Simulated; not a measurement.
# Sm2O12C6H5, a composed functional: a self-consistent calculation at fixed positions

Program: an electronic-structure code (development build), plane waves with its own PAW datasets. The cell is a crystal's, with a point defect. It was generated, and needn't be a real material.

## Input

Lengths are in Å, energies in eV and positions fractional. Keys for the starting density, mixing and convergence are left out.

```yaml
crystal:
  lattice:
    - [5.444869, 9.202428, -0.06154]
    - [-0.01876, -0.016282, 4.061583]
    - [5.368977, -3.014622, -1.366139]
  atoms:
    - { symbol: Sm, position: [0.999782, 0.846605, 0.003102], spin: 5.0 }
    - { symbol: Sm, position: [0.498245, 0.344121, 0.506441], spin: 5.0 }
    - { symbol: O, position: [0.998006, 0.966101, 0.404091] }
    - { symbol: O, position: [0.501696, 0.475969, 0.898231] }
    - { symbol: O, position: [0.201585, 0.760882, 0.800159] }
    - { symbol: O, position: [0.697998, 0.272269, 0.302849] }
    - { symbol: O, position: [0.304087, 0.266681, 0.304703] }
    - { symbol: O, position: [0.802601, 0.772035, 0.791993] }
    - { symbol: O, position: [0.995879, 0.254826, 0.746681] }
    - { symbol: O, position: [0.502912, 0.758027, 0.245362] }
    - { symbol: O, position: [0.370153, 0.876258, 0.627727] }
    - { symbol: O, position: [0.87251, 0.382314, 0.123968] }
    - { symbol: O, position: [0.130968, 0.384842, 0.132118] }
    - { symbol: O, position: [0.62483, 0.886104, 0.628564] }
    - { symbol: C, position: [0.002876, 0.239017, 0.540956] }
    - { symbol: C, position: [0.495431, 0.728134, 0.033628] }
    - { symbol: C, position: [0.271707, 0.963996, 0.732495] }
    - { symbol: C, position: [0.773944, 0.46958, 0.231405] }
    - { symbol: C, position: [0.232906, 0.462348, 0.232349] }
    - { symbol: C, position: [0.732778, 0.96245, 0.733375] }
    - { symbol: H, position: [0.499454, 0.960537, 0.980819] }
    - { symbol: H, position: [0.241744, 0.226042, 0.761512] }
    - { symbol: H, position: [0.745471, 0.728602, 0.255964] }
    - { symbol: H, position: [0.254731, 0.730151, 0.259879] }
    - { symbol: H, position: [0.753492, 0.219077, 0.756283] }
kpoints:
  mp_grid: { grid: [2, 5, 3], shift: [0.5, 0.0, 0.5] }
magnetization:
  spin_polarized: true
scf:
  occupations: { method: fermi_dirac, width: 0.0324 }
hamiltonian:
  pseudopotentials: { kind: paw }
  xc: { exchange: r2scan, correlation: pbesol }
total_charge: 2
basis:
  ecutwfc: 500
```

## Result

- Free energy: -24983.8515 eV per cell, -999.3541 eV per atom (its zero depends on the PAW datasets)
- Energy extrapolated to zero smearing: -24983.8351 eV per cell
- Valence electrons: 131
- k-points at the start of the run: 15
- Spin: collinear
- Total spin moment of the cell: about 9.0 μB

Electrons near each atom are the smooth valence density's integral over a sphere (radii in Å: Sm 1.40, O 0.95, C 1.06, H 0.66). The spheres may overlap, only waves up to 11 Å⁻¹ are summed, and the values aren't ionic charges. The spin moments are the program's own, from other spheres that don't overlap.

| Atom | Electrons | Spin moment, μB |
|---|---|---|
| Sm 1 | 13.30 | 4.97 |
| Sm 2 | 13.25 | 4.81 |
| O 3 | 5.88 | 0.01 |
| O 4 | 6.07 | -0.08 |
| O 5 | 5.97 | -0.07 |
| O 6 | 5.89 | -0.14 |
| O 7 | 5.91 | -0.12 |
| O 8 | 6.04 | -0.04 |
| O 9 | 5.87 | 0.01 |
| O 10 | 5.88 | -0.09 |
| O 11 | 6.02 | -0.04 |
| O 12 | 6.01 | -0.03 |
| O 13 | 5.96 | -0.04 |
| O 14 | 5.86 | -0.08 |
| C 15 | 4.97 | 0.08 |
| C 16 | 5.65 | 0.00 |
| C 17 | 5.66 | 0.00 |
| C 18 | 5.49 | 0.00 |
| C 19 | 5.41 | 0.00 |
| C 20 | 5.51 | 0.00 |
| H 21 | 0.89 | -0.02 |
| H 22 | 0.87 | -0.01 |
| H 23 | 0.89 | -0.01 |
| H 24 | 0.87 | -0.02 |
| H 25 | 0.94 | -0.01 |

Long-wave Fourier components of the smooth valence density, as its integral over the cell times exp(-iG·r), in electrons:

| h k l | d, Å | Re | Im |
|---|---|---|---|
| 1 0 0 | 10.690 | -1.31 | -0.17 |
| 0 0 1 | 6.153 | 0.51 | 0.86 |
| 1 0 1 | 5.383 | 21.7 | -0.48 |
| 2 0 0 | 5.345 | 19.8 | 1.18 |
| 1 0 -1 | 5.284 | 21.9 | 0.65 |
| 2 0 1 | 4.078 | 0.57 | 0.16 |
| 2 0 -1 | 3.993 | 1.50 | -0.44 |
| 0 1 0 | 3.963 | 0.50 | 0.83 |
| 1 -1 0 | 3.724 | 9.67 | 0.24 |
| 0 1 -1 | 3.723 | 8.24 | 0.08 |
| 1 1 0 | 3.708 | 9.92 | 0.60 |
| 3 0 0 | 3.563 | -1.09 | 1.12 |
| 1 -1 1 | 3.537 | -1.44 | 0.36 |
| 1 1 -1 | 3.495 | -0.02 | -1.62 |

This state isn't known to be the ground state. An open f shell has many self-consistent states, and a run often ends in a higher one.
